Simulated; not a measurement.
# ZrO4H4, revPBE0: a self-consistent calculation at fixed positions

Program: an electronic-structure code (development build), plane waves with its own PAW datasets. The system is an isolated atom, molecule or cluster in a periodic box.

## Input

Lengths are in Å, energies in eV and positions fractional. Keys for the starting density, mixing and convergence are left out.

```yaml
crystal:
  lattice:
    - [13.919195, 0.0, 0.0]
    - [0.0, 13.919195, 0.0]
    - [0.0, 0.0, 13.919195]
  atoms:
    - { symbol: Zr, position: [0.5, 0.5, 0.5] }
    - { symbol: O, position: [0.5973871, 0.5973871, 0.5973871] }
    - { symbol: H, position: [0.588583079, 0.588583079, 0.666013955] }
    - { symbol: O, position: [0.5973871, 0.4026129, 0.4026129] }
    - { symbol: H, position: [0.640203663, 0.359796337, 0.437227213] }
    - { symbol: O, position: [0.4026129, 0.5973871, 0.4026129] }
    - { symbol: H, position: [0.359796337, 0.640203663, 0.437227213] }
    - { symbol: O, position: [0.4026129, 0.4026129, 0.5973871] }
    - { symbol: H, position: [0.411416921, 0.411416921, 0.666013955] }
kpoints:
  mp_grid: { grid: [1, 1, 1], shift: [0, 0, 0] }
magnetization:
  spin_polarized: false
scf:
  occupations: { method: gaussian, width: 0.0647 }
hamiltonian:
  pseudopotentials: { kind: paw }
  xc: revpbe0
basis:
  ecutwfc: 420
```

## Result

- Free energy: -6526.2664 eV per cell, -725.1407 eV per atom (its zero depends on the PAW datasets)
- Valence electrons: 40
- k-points at the start of the run: 1
- Spin: not polarised

Electrons near each atom are the smooth valence density's integral over a sphere (radii in Å: Zr 1.40, O 0.95, H 0.66). The spheres may overlap, only waves up to 11 Å⁻¹ are summed, and the values aren't ionic charges.

| Atom | Electrons |
|---|---|
| Zr 1 | 9.37 |
| O 2 | 5.74 |
| H 3 | 1.04 |
| O 4 | 5.74 |
| H 5 | 1.04 |
| O 6 | 5.74 |
| H 7 | 1.04 |
| O 8 | 5.74 |
| H 9 | 1.04 |

Long-wave Fourier components of the smooth valence density, as its integral over the cell times exp(-iG·r), in electrons:

| h k l | d, Å | Re | Im |
|---|---|---|---|
| 0 0 1 | 13.919 | -33.6 | 0.72 |
| 0 1 0 | 13.919 | -33.7 | 0.00 |
| 1 0 0 | 13.919 | -33.7 | 0.00 |
| 0 1 1 | 9.842 | 28.5 | -0.72 |
| 0 1 -1 | 9.842 | 28.5 | 0.72 |
| 1 0 1 | 9.842 | 28.5 | -0.72 |
| 1 0 -1 | 9.842 | 28.5 | 0.72 |
| 1 1 0 | 9.842 | 29.0 | 0.00 |
| 1 -1 0 | 9.842 | 28.2 | 0.00 |
| 1 1 1 | 8.036 | -24.9 | -4.70 |
| 1 1 -1 | 8.036 | -24.9 | 4.70 |
| 1 -1 1 | 8.036 | -23.8 | 6.05 |
| 1 -1 -1 | 8.036 | -23.8 | -6.05 |
| 0 0 2 | 6.960 | 18.0 | -0.39 |

This state isn't known to be the ground state.
